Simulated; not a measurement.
# SrP2O6, r2SCAN: a self-consistent calculation at fixed positions

Program: an electronic-structure code (development build), plane waves with its own PAW datasets. The cell is a known structure type with other elements put in, then strained and with its atoms displaced. It was generated, and needn't be a real material.

## Input

Lengths are in Å, energies in eV and positions fractional. Keys for the starting density, mixing and convergence are left out.

```yaml
crystal:
  lattice:
    - [2.570414, 4.36329, -0.00617]
    - [-2.557623, 4.355905, 0.030501]
    - [-0.037321, 0.014296, 5.220424]
  atoms:
    - { symbol: Sr, position: [0.009742, 0.036048, 0.000377] }
    - { symbol: P, position: [0.345118, 0.32512, 0.523616] }
    - { symbol: P, position: [0.640325, 0.663488, 0.527435] }
    - { symbol: O, position: [0.39911, 0.61213, 0.275885] }
    - { symbol: O, position: [0.031375, 0.360708, 0.302515] }
    - { symbol: O, position: [0.629206, 0.977052, 0.29326] }
    - { symbol: O, position: [0.00971, 0.592672, 0.700437] }
    - { symbol: O, position: [0.639472, 0.363941, 0.6811] }
    - { symbol: O, position: [0.368614, 0.024277, 0.716009] }
kpoints:
  mp_grid: { grid: [4, 4, 4], shift: [0.0, 0.5, 0.0] }
magnetization:
  spin_polarized: false
scf:
  occupations: { method: fermi_dirac }
  lower_state_search: "off"
hamiltonian:
  pseudopotentials: { kind: paw }
  xc: r2scan
total_charge: -1
basis:
  ecutwfc: 500
```

## Result

- Free energy: -8477.7314 eV per cell, -941.9702 eV per atom (its zero depends on the PAW datasets)
- Energy extrapolated to zero smearing: -8477.6889 eV per cell
- Valence electrons: 57
- k-points at the start of the run: 32
- Spin: not polarised

Electrons near each atom are the smooth valence density's integral over a sphere (radii in Å: Sr 1.40, P 1.39, O 0.95). The spheres may overlap, only waves up to 11 Å⁻¹ are summed, and the values aren't ionic charges.

| Atom | Electrons |
|---|---|
| Sr 1 | 8.16 |
| P 2 | 6.06 |
| P 3 | 5.80 |
| O 4 | 5.67 |
| O 5 | 5.69 |
| O 6 | 5.64 |
| O 7 | 5.73 |
| O 8 | 5.89 |
| O 9 | 5.80 |

Long-wave Fourier components of the smooth valence density, as its integral over the cell times exp(-iG·r), in electrons:

| h k l | d, Å | Re | Im |
|---|---|---|---|
| 0 0 1 | 5.220 | -8.46 | 0.45 |
| 1 0 0 | 4.426 | -1.00 | -1.04 |
| 0 1 0 | 4.414 | -1.07 | -3.32 |
| 1 1 0 | 4.359 | -2.15 | -2.70 |
| 0 1 1 | 3.396 | 10.5 | -0.20 |
| 1 0 -1 | 3.392 | 7.99 | -1.92 |
| 1 0 1 | 3.360 | 7.94 | -0.37 |
| 1 1 1 | 3.355 | 7.91 | -2.07 |
| 0 1 -1 | 3.346 | 7.06 | 0.59 |
| 1 1 -1 | 3.337 | 7.86 | -0.56 |
| 0 0 2 | 2.610 | -14.3 | -1.85 |
| 1 -1 0 | 2.564 | -3.93 | 2.05 |
| 2 1 0 | 2.532 | -6.40 | 0.76 |
| 1 2 0 | 2.525 | -5.89 | -1.59 |

This state isn't known to be the ground state.
